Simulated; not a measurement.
# BaTiO3, PBE: a self-consistent calculation at fixed positions

Program: an electronic-structure code (development build), plane waves with its own PAW datasets. The cell is a slab in vacuum. It was generated, and needn't be a real material.

## Input

Lengths are in Å, energies in eV and positions fractional. Keys for the starting density, mixing and convergence are left out.

```yaml
crystal:
  lattice:
    - [3.994484, 0.0, 0.0]
    - [0.149154, 4.072328, 0.0]
    - [0.0, 0.0, 12.857445]
  atoms:
    - { symbol: Ba, position: [0.998914, 0.976607, 0.080162] }
    - { symbol: Ti, position: [0.507125, 0.478398, 0.21883] }
    - { symbol: O, position: [0.980365, 0.484013, 0.222011] }
    - { symbol: O, position: [0.518566, 0.484482, 0.073742] }
    - { symbol: O, position: [0.508422, 0.985703, 0.226512] }
kpoints:
  mp_grid: { grid: [5, 5, 1], shift: [0.0, 0.5, 0.0] }
magnetization:
  spin_polarized: false
scf:
  occupations: { method: fermi_dirac }
  lower_state_search: "off"
hamiltonian:
  pseudopotentials: { kind: paw }
  xc: pbe
basis:
  ecutwfc: 420
```

## Result

- Free energy: -10157.9626 eV per cell, -2031.5925 eV per atom (its zero depends on the PAW datasets)
- Energy extrapolated to zero smearing: -10157.9626 eV per cell
- Valence electrons: 40
- k-points at the start of the run: 13
- Spin: not polarised

Electrons near each atom are the smooth valence density's integral over a sphere (radii in Å: Ba 1.40, Ti 1.40, O 0.95). The spheres may overlap, only waves up to 11 Å⁻¹ are summed, and the values aren't ionic charges.

| Atom | Electrons |
|---|---|
| Ba 1 | 7.41 |
| Ti 2 | 11.63 |
| O 3 | 5.67 |
| O 4 | 5.64 |
| O 5 | 5.64 |

Long-wave Fourier components of the smooth valence density, as its integral over the cell times exp(-iG·r), in electrons:

| h k l | d, Å | Re | Im |
|---|---|---|---|
| 0 0 1 | 12.857 | 17.6 | -30.3 |
| 0 0 2 | 6.429 | -13.0 | -18.8 |
| 0 0 3 | 4.286 | -8.62 | 5.85 |
| 0 1 0 | 4.072 | -8.49 | -0.96 |
| 1 0 0 | 3.992 | -8.53 | 1.98 |
| 0 1 1 | 3.882 | -3.17 | 7.87 |
| 0 1 -1 | 3.882 | -1.10 | -7.99 |
| 1 0 1 | 3.812 | -0.28 | 8.82 |
| 1 0 -1 | 3.812 | -3.41 | -7.23 |
| 0 1 2 | 3.440 | 6.04 | 4.69 |
| 0 1 -2 | 3.440 | 6.65 | -2.54 |
| 1 0 2 | 3.391 | 7.46 | 2.31 |
| 1 0 -2 | 3.391 | 5.68 | -3.90 |
| 0 0 4 | 3.214 | 9.94 | 2.89 |

This state isn't known to be the ground state.
